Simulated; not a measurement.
# Pr4Fe8, PBE: a self-consistent calculation at fixed positions

Program: an electronic-structure code (development build), plane waves with its own PAW datasets. The cell matches entry 1523021 of the Crystallography Open Database, at 1.002 times its volume per atom.

## Input

Lengths are in Å, energies in eV and positions fractional. Keys for the starting density, mixing and convergence are left out.

```yaml
crystal:
  lattice:
    - [0.0, 7.71535104, 7.71535104]
    - [3.85767552, 0.0, 3.85767552]
    - [3.85767552, 3.85767552, 0.0]
  atoms:
    - { symbol: Pr, position: [0.0, 0.0, 0.0], spin: 2.0 }
    - { symbol: Pr, position: [0.5, 0.0, 0.0], spin: -2.0 }
    - { symbol: Pr, position: [0.125, 0.25, 0.25], spin: 2.0 }
    - { symbol: Pr, position: [0.625, 0.25, 0.25], spin: -2.0 }
    - { symbol: Fe, position: [0.3125, 0.625, 0.625], spin: 4.0 }
    - { symbol: Fe, position: [0.8125, 0.625, 0.625], spin: -4.0 }
    - { symbol: Fe, position: [0.0625, 0.625, 0.625], spin: 4.0 }
    - { symbol: Fe, position: [0.5625, 0.625, 0.625], spin: -4.0 }
    - { symbol: Fe, position: [0.3125, 0.625, 0.125], spin: 4.0 }
    - { symbol: Fe, position: [0.8125, 0.625, 0.125], spin: -4.0 }
    - { symbol: Fe, position: [0.3125, 0.125, 0.625], spin: 4.0 }
    - { symbol: Fe, position: [0.8125, 0.125, 0.625], spin: -4.0 }
kpoints:
  mp_grid: { grid: [2, 4, 4], shift: [0.0, 0.0, 0.0] }
magnetization:
  spin_polarized: true
scf:
  occupations: { method: fermi_dirac, width: 0.1196 }
hamiltonian:
  pseudopotentials: { kind: paw }
  xc: pbe
basis:
  ecutwfc: 420
```

## Result

- Free energy: -63581.9386 eV per cell, -5298.4949 eV per atom (its zero depends on the PAW datasets)
- Energy extrapolated to zero smearing: -63581.1385 eV per cell
- Valence electrons: 180
- k-points at the start of the run: 20 (the crystal's symmetry wasn't imposed)
- Spin: collinear
- Total spin moment of the cell: about -7.1 μB

Electrons near each atom are the smooth valence density's integral over a sphere (radii in Å: Pr 1.40, Fe 1.40). The spheres may overlap, only waves up to 11 Å⁻¹ are summed, and the values aren't ionic charges. The spin moments are the program's own, from other spheres that don't overlap.

| Atom | Electrons | Spin moment, μB |
|---|---|---|
| Pr 1 | 10.53 | 2.48 |
| Pr 2 | 10.53 | 2.48 |
| Pr 3 | 10.53 | 2.48 |
| Pr 4 | 10.53 | 2.48 |
| Fe 5 | 15.41 | -2.46 |
| Fe 6 | 15.41 | -2.46 |
| Fe 7 | 15.41 | -2.46 |
| Fe 8 | 15.41 | -2.46 |
| Fe 9 | 15.41 | -2.46 |
| Fe 10 | 15.41 | -2.46 |
| Fe 11 | 15.41 | -2.46 |
| Fe 12 | 15.41 | -2.46 |

Long-wave Fourier components of the smooth valence density, as its integral over the cell times exp(-iG·r), in electrons:

| h k l | d, Å | Re | Im |
|---|---|---|---|
| 0 0 1 | 4.455 | -21.3 | 21.3 |
| 0 1 0 | 4.455 | -21.3 | 21.3 |
| 2 0 0 | 4.455 | -21.3 | 21.3 |
| 2 1 1 | 4.455 | -21.3 | -21.3 |
| 0 1 -1 | 2.728 | 19.3 | 0.00 |
| 2 0 -1 | 2.728 | 19.3 | 0.00 |
| 2 1 2 | 2.728 | 19.3 | 0.00 |
| 2 2 1 | 2.728 | 19.3 | 0.00 |
| 2 -1 0 | 2.728 | 19.3 | 0.00 |
| 4 1 1 | 2.728 | 19.3 | 0.00 |
| 0 1 2 | 2.326 | 34.2 | 34.2 |
| 0 2 1 | 2.326 | 34.2 | 34.2 |
| 2 0 2 | 2.326 | 34.2 | 34.2 |
| 2 1 -1 | 2.326 | 34.2 | -34.2 |

This state isn't known to be the ground state. An open f shell has many self-consistent states, and a run often ends in a higher one.
